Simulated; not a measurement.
# O4Zr2, r2SCAN: a self-consistent calculation at fixed positions

Program: an electronic-structure code (development build), plane waves with its own PAW datasets. The cell is strained, with displaced atoms. It was generated, and needn't be a real material.

## Input

Lengths are in Å, energies in eV and positions fractional. Keys for the starting density, mixing and convergence are left out.

```yaml
crystal:
  lattice:
    - [3.59738418, 0.01867772, 0.08220332]
    - [0.01867772, 3.53645775, 0.06159385]
    - [0.11859875, 0.08886446, 4.92246328]
  atoms:
    - { symbol: O, position: [0.00386726, 0.48888992, 0.04134918] }
    - { symbol: O, position: [0.00869166, 0.52533948, 0.54932874] }
    - { symbol: O, position: [0.49740947, 0.00074882, 0.45447834] }
    - { symbol: O, position: [0.50821444, 0.02327117, 0.95195885] }
    - { symbol: Zr, position: [0.98897726, 0.99777549, 0.02455508] }
    - { symbol: Zr, position: [0.48135501, 0.50446085, 0.50853973] }
kpoints:
  mp_grid: { grid: [5, 5, 4], shift: [0.0, 0.5, 0.5] }
magnetization:
  spin_polarized: false
scf:
  occupations: { method: gaussian, width: 0.015 }
  lower_state_search: "off"
hamiltonian:
  pseudopotentials: { kind: paw }
  xc: r2scan
basis:
  ecutwfc: 500
```

## Result

- Free energy: -10664.6953 eV per cell, -1777.4492 eV per atom (its zero depends on the PAW datasets)
- Energy extrapolated to zero smearing: -10664.6953 eV per cell
- Valence electrons: 48
- k-points at the start of the run: 50
- Spin: not polarised

Electrons near each atom are the smooth valence density's integral over a sphere (radii in Å: O 0.95, Zr 1.40). The spheres may overlap, only waves up to 11 Å⁻¹ are summed, and the values aren't ionic charges.

| Atom | Electrons |
|---|---|
| O 1 | 6.15 |
| O 2 | 6.10 |
| O 3 | 6.11 |
| O 4 | 6.04 |
| Zr 5 | 12.11 |
| Zr 6 | 12.21 |

Long-wave Fourier components of the smooth valence density, as its integral over the cell times exp(-iG·r), in electrons:

| h k l | d, Å | Re | Im |
|---|---|---|---|
| 0 0 1 | 4.916 | -0.03 | -0.53 |
| 1 0 0 | 3.594 | 0.03 | -0.54 |
| 0 1 0 | 3.535 | 0.00 | -0.03 |
| 1 0 1 | 2.968 | 11.8 | 0.45 |
| 0 1 1 | 2.919 | 11.2 | -3.02 |
| 1 0 -1 | 2.839 | 11.1 | 2.49 |
| 0 1 -1 | 2.823 | 11.0 | -0.33 |
| 1 1 0 | 2.532 | -6.62 | 2.27 |
| 1 -1 0 | 2.509 | -6.74 | 0.45 |
| 0 0 2 | 2.458 | 22.7 | -1.86 |
| 1 1 1 | 2.306 | -0.58 | -0.80 |
| 1 -1 1 | 2.241 | 0.24 | -0.54 |
| 1 -1 -1 | 2.228 | -0.31 | 0.67 |
| 1 1 -1 | 2.200 | 0.37 | 0.35 |

This state isn't known to be the ground state.
